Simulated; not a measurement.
# Ca2O10RbTa3, a composed functional: a self-consistent calculation at fixed positions

Program: an electronic-structure code (development build), plane waves with its own PAW datasets. The cell is a known structure type with other elements put in, at an estimated volume, with no exact symmetry. It was generated, and needn't be a real material.

## Input

Lengths are in Å, energies in eV and positions fractional. Keys for the starting density, mixing and convergence are left out.

```yaml
crystal:
  lattice:
    - [4.06447034, 0.0463179, -0.0694069]
    - [0.0463179, 3.93271889, -0.08553695]
    - [-0.27069704, -0.33360629, 16.02297154]
  atoms:
    - { symbol: Ca, position: [0.496524, 0.495191, 0.14646] }
    - { symbol: Ca, position: [0.50521, 0.506408, 0.856658] }
    - { symbol: O, position: [0.980189, 0.987719, 0.402898] }
    - { symbol: O, position: [0.010941, 0.006353, 0.597744] }
    - { symbol: O, position: [0.002217, 0.514742, 0.263539] }
    - { symbol: O, position: [0.486521, 0.995092, 0.265013] }
    - { symbol: O, position: [0.009549, 0.509468, 0.736436] }
    - { symbol: O, position: [0.509874, 0.996147, 0.736412] }
    - { symbol: O, position: [0.996621, 0.506841, 0.996073] }
    - { symbol: O, position: [0.498564, 0.992693, 0.000526] }
    - { symbol: O, position: [0.991096, 0.993056, 0.120032] }
    - { symbol: O, position: [0.000375, 0.017677, 0.878307] }
    - { symbol: Rb, position: [0.496058, 0.507442, 0.504542] }
    - { symbol: Ta, position: [0.985677, 0.990267, 0.999635] }
    - { symbol: Ta, position: [0.991633, 0.997339, 0.281606] }
    - { symbol: Ta, position: [0.003188, 0.009781, 0.718399] }
kpoints:
  mp_grid: { grid: [5, 5, 2], shift: [0.5, 0.0, 0.5] }
magnetization:
  spin_polarized: false
scf:
  occupations: { method: methfessel_paxton, width: 0.0429 }
  lower_state_search: "off"
hamiltonian:
  pseudopotentials: { kind: paw }
  xc: { exchange: { b88: 0.89, slater: 0.11 }, correlation: vwn5 }
basis:
  ecutwfc: 420
```

## Result

- Free energy: -42780.6658 eV per cell, -2673.7916 eV per atom (its zero depends on the PAW datasets)
- Energy extrapolated to zero smearing: -42780.6658 eV per cell
- Valence electrons: 128
- k-points at the start of the run: 25
- Spin: not polarised

Electrons near each atom are the smooth valence density's integral over a sphere (radii in Å: Ca 1.40, O 0.95, Rb 1.40, Ta 1.40). The spheres may overlap, only waves up to 11 Å⁻¹ are summed, and the values aren't ionic charges.

| Atom | Electrons |
|---|---|
| Ca 1 | 8.25 |
| Ca 2 | 8.25 |
| O 3 | 5.58 |
| O 4 | 5.60 |
| O 5 | 5.81 |
| O 6 | 5.75 |
| O 7 | 5.80 |
| O 8 | 5.75 |
| O 9 | 5.84 |
| O 10 | 5.78 |
| O 11 | 5.73 |
| O 12 | 5.72 |
| Rb 13 | 7.44 |
| Ta 14 | 12.00 |
| Ta 15 | 11.57 |
| Ta 16 | 11.54 |

Long-wave Fourier components of the smooth valence density, as its integral over the cell times exp(-iG·r), in electrons:

| h k l | d, Å | Re | Im |
|---|---|---|---|
| 0 0 1 | 16.005 | 19.4 | 0.37 |
| 0 0 2 | 8.003 | -12.9 | 0.05 |
| 0 0 3 | 5.335 | 12.7 | 1.25 |
| 1 0 0 | 4.062 | 26.9 | 1.11 |
| 0 0 4 | 4.001 | 25.1 | 0.03 |
| 1 0 -1 | 3.969 | 0.83 | 0.81 |
| 0 1 0 | 3.929 | 26.5 | 1.88 |
| 1 0 1 | 3.906 | 1.91 | 1.11 |
| 0 1 -1 | 3.854 | -0.17 | 0.52 |
| 0 1 1 | 3.780 | 2.51 | 0.14 |
| 1 0 -2 | 3.672 | -3.45 | 0.56 |
| 0 1 -2 | 3.587 | -3.90 | 0.46 |
| 1 0 2 | 3.575 | -5.52 | 1.41 |
| 0 1 2 | 3.470 | -4.65 | 0.49 |

This state isn't known to be the ground state.
